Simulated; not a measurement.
# Sn4Lu4Au4, PBE: a self-consistent calculation at fixed positions

Program: an electronic-structure code (development build), plane waves with its own PAW datasets. The cell is strained, with displaced atoms. It was generated, and needn't be a real material.

## Input

Lengths are in Å, energies in eV and positions fractional. Keys for the starting density, mixing and convergence are left out.

```yaml
crystal:
  lattice:
    - [-6.474452, 0.054019, 0.061988]
    - [-0.061988, -0.065356, 6.450483]
    - [3.214201, 6.420987, -3.321591]
  atoms:
    - { symbol: Sn, position: [0.966683, 0.969998, 0.945207] }
    - { symbol: Sn, position: [0.538705, 0.455928, 0.982304] }
    - { symbol: Sn, position: [0.746345, 0.26313, 0.464631] }
    - { symbol: Sn, position: [0.215459, 0.724777, 0.467829] }
    - { symbol: Lu, position: [0.760593, 0.717985, 0.477084] }
    - { symbol: Lu, position: [0.232586, 0.258699, 0.50886] }
    - { symbol: Lu, position: [0.986854, 0.497278, 0.014587] }
    - { symbol: Lu, position: [0.494354, 0.953086, 0.016981] }
    - { symbol: Au, position: [0.824331, 0.363887, 0.224139] }
    - { symbol: Au, position: [0.378781, 0.892873, 0.264147] }
    - { symbol: Au, position: [0.652385, 0.59209, 0.758345] }
    - { symbol: Au, position: [0.12392, 0.135532, 0.739169] }
kpoints:
  mp_grid: { grid: [3, 3, 3], shift: [0.0, 0.5, 0.0] }
magnetization:
  spin_polarized: false
scf:
  occupations: { method: fermi_dirac }
  lower_state_search: "off"
hamiltonian:
  pseudopotentials: { kind: paw }
  xc: pbe
basis:
  ecutwfc: 420
```

## Result

- Free energy: -135627.9280 eV per cell, -11302.3273 eV per atom (its zero depends on the PAW datasets)
- Energy extrapolated to zero smearing: -135627.9007 eV per cell
- Valence electrons: 232
- k-points at the start of the run: 14
- Spin: not polarised

Electrons near each atom are the smooth valence density's integral over a sphere (radii in Å: Sn 1.40, Lu 1.40, Au 1.40). The spheres may overlap, only waves up to 11 Å⁻¹ are summed, and the values aren't ionic charges.

| Atom | Electrons |
|---|---|
| Sn 1 | 12.41 |
| Sn 2 | 12.70 |
| Sn 3 | 12.60 |
| Sn 4 | 12.42 |
| Lu 5 | 23.14 |
| Lu 6 | 23.03 |
| Lu 7 | 23.13 |
| Lu 8 | 23.06 |
| Au 9 | 18.53 |
| Au 10 | 18.12 |
| Au 11 | 18.24 |
| Au 12 | 18.10 |

Long-wave Fourier components of the smooth valence density, as the integral over the cell of the density times exp(-iG·r), in electrons:

| h k l | d, Å | Re | Im |
|---|---|---|---|
| 0 0 1 | 6.414 | 0.77 | -5.89 |
| 1 0 0 | 5.819 | 3.94 | 11.9 |
| 0 1 -1 | 5.810 | -3.10 | 5.50 |
| 1 0 -1 | 5.739 | -10.5 | 1.66 |
| 0 1 0 | 5.715 | -9.98 | -1.02 |
| 1 1 -1 | 4.614 | 2.52 | -6.49 |
| 1 -1 0 | 4.525 | -2.20 | -14.6 |
| 1 1 -2 | 3.750 | -36.6 | 29.7 |
| 1 -1 1 | 3.744 | -40.7 | 65.5 |
| 1 1 0 | 3.741 | -35.4 | -58.7 |
| 1 -1 -1 | 3.652 | -38.7 | -61.0 |
| 0 1 -2 | 3.598 | 4.38 | 3.23 |
| 1 0 1 | 3.596 | -0.54 | 16.4 |
| 1 0 -2 | 3.540 | 11.7 | 0.77 |

This state isn't known to be the ground state.
